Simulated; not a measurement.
# Fe5Yb, PBE: a self-consistent calculation at fixed positions

Program: an electronic-structure code (development build), plane waves with its own PAW datasets. The cell is a known structure type with other elements put in, then strained and with its atoms displaced. It was generated, and needn't be a real material.

## Input

Lengths are in Å, energies in eV and positions fractional. Keys for the starting density, mixing and convergence are left out.

```yaml
crystal:
  lattice:
    - [2.468352, 4.252515, 0.018132]
    - [-2.464454, 4.250265, -0.01205]
    - [0.025254, 0.002938, 4.102943]
  atoms:
    - { symbol: Fe, position: [0.324731, 0.327072, 0.998643] }
    - { symbol: Fe, position: [0.672214, 0.650088, 0.997751] }
    - { symbol: Fe, position: [0.49682, 0.501815, 0.487344] }
    - { symbol: Fe, position: [0.512426, 0.98183, 0.495472] }
    - { symbol: Fe, position: [0.984781, 0.514169, 0.511071] }
    - { symbol: Yb, position: [0.021327, 0.990052, 0.997697] }
kpoints:
  mp_grid: { grid: [4, 4, 5], shift: [0.0, 0.5, 0.0] }
magnetization:
  spin_polarized: false
scf:
  occupations: { method: fermi_dirac }
  lower_state_search: "off"
hamiltonian:
  pseudopotentials: { kind: paw }
  xc: pbe
basis:
  ecutwfc: 420
```

## Result

- Free energy: -36195.4470 eV per cell, -6032.5745 eV per atom (its zero depends on the PAW datasets)
- Energy extrapolated to zero smearing: -36195.1289 eV per cell
- Valence electrons: 104
- k-points at the start of the run: 40
- Spin: not polarised

Electrons near each atom are the smooth valence density's integral over a sphere (radii in Å: Fe 1.40, Yb 1.40). The spheres may overlap, only waves up to 11 Å⁻¹ are summed, and the values aren't ionic charges.

| Atom | Electrons |
|---|---|
| Fe 1 | 15.83 |
| Fe 2 | 15.92 |
| Fe 3 | 15.94 |
| Fe 4 | 15.94 |
| Fe 5 | 15.98 |
| Yb 6 | 22.13 |

Long-wave Fourier components of the smooth valence density, as its integral over the cell times exp(-iG·r), in electrons:

| h k l | d, Å | Re | Im |
|---|---|---|---|
| 1 0 0 | 4.268 | -6.50 | -0.66 |
| 0 1 0 | 4.265 | -8.13 | 3.09 |
| 1 1 0 | 4.251 | -7.62 | -2.97 |
| 0 0 1 | 4.103 | 6.01 | 0.07 |
| 1 0 1 | 2.975 | 17.0 | -1.91 |
| 0 1 -1 | 2.971 | 15.7 | -2.18 |
| 1 1 1 | 2.954 | 16.1 | -2.98 |
| 1 1 -1 | 2.950 | 15.9 | -0.45 |
| 0 1 1 | 2.942 | 15.4 | -2.39 |
| 1 0 -1 | 2.941 | 17.0 | -6.14 |
| 1 -1 0 | 2.466 | 24.3 | -3.64 |
| 2 1 0 | 2.458 | 23.9 | -2.83 |
| 1 2 0 | 2.457 | 24.1 | 0.62 |
| 2 0 0 | 2.134 | 28.3 | -2.85 |

This state isn't known to be the ground state.
